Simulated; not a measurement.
# Y2Se2Sb2, a composed functional: a self-consistent calculation at fixed positions

Program: an electronic-structure code (development build), plane waves with its own PAW datasets. The cell is a known structure type with other elements put in, at an estimated volume. It was generated, and needn't be a real material.

## Input

Lengths are in Å, energies in eV and positions fractional. Keys for the starting density, mixing and convergence are left out.

```yaml
crystal:
  lattice:
    - [4.635486, 0.0, 0.0]
    - [-2.317743, 4.014451, 0.0]
    - [-2.317743, 1.33815, 7.687155]
  atoms:
    - { symbol: "Y", position: [0.2412, 0.7588, 0.7236] }
    - { symbol: "Y", position: [0.7588, 0.2412, 0.2764] }
    - { symbol: Se, position: [0.372, 0.628, 0.116] }
    - { symbol: Se, position: [0.628, 0.372, 0.884] }
    - { symbol: Sb, position: [0.117, 0.883, 0.351] }
    - { symbol: Sb, position: [0.883, 0.117, 0.649] }
kpoints:
  mp_grid: { grid: [3, 3, 1], shift: [0, 0, 0] }
magnetization:
  spin_polarized: false
scf:
  occupations: { method: fermi_dirac }
hamiltonian:
  pseudopotentials: { kind: paw }
  xc: { exchange: pbe, correlation: pbe, exx: { coeff: 0.284 } }
basis:
  ecutwfc: 420
```

## Result

The hybrid ran on the mesh above. Its free energy and density were then corrected to a 5×5×3 mesh, by adding the change that a PBE run showed between the two meshes.

- Free energy: -31621.9641 eV per cell, -5270.3273 eV per atom (its zero depends on the PAW datasets)
- Valence electrons: 84
- k-points at the start of the run: 4
- Spin: not polarised

Electrons near each atom are the smooth valence density's integral over a sphere (radii in Å: Y 1.40, Se 1.40, Sb 1.40). The spheres may overlap, only waves up to 11 Å⁻¹ are summed, and the values aren't ionic charges.

| Atom | Electrons |
|---|---|
| Y 1 | 9.15 |
| Y 2 | 9.15 |
| Se 3 | 15.01 |
| Se 4 | 15.01 |
| Sb 5 | 13.41 |
| Sb 6 | 13.41 |

Long-wave Fourier components of the smooth valence density, as its integral over the cell times exp(-iG·r), in electrons:

| h k l | d, Å | Re | Im |
|---|---|---|---|
| 0 0 1 | 7.687 | 3.00 | 0.00 |
| 0 1 0 | 3.955 | -0.74 | 0.00 |
| 1 0 0 | 3.955 | -0.74 | 0.00 |
| 1 -1 -1 | 3.955 | -0.77 | 0.00 |
| 0 0 2 | 3.844 | -16.1 | 0.00 |
| 0 1 1 | 3.791 | -12.0 | 0.00 |
| 1 0 -1 | 3.791 | -12.0 | 0.00 |
| 1 -1 0 | 3.791 | -11.9 | 0.00 |
| 1 0 1 | 3.295 | -30.5 | 0.00 |
| 1 -1 -2 | 3.295 | -30.5 | 0.00 |
| 0 1 -1 | 3.295 | -30.5 | 0.00 |
| 0 1 2 | 3.028 | 1.42 | 0.00 |
| 1 0 -2 | 3.028 | 1.42 | 0.00 |
| 1 -1 1 | 3.028 | 1.49 | 0.00 |

This state isn't known to be the ground state.
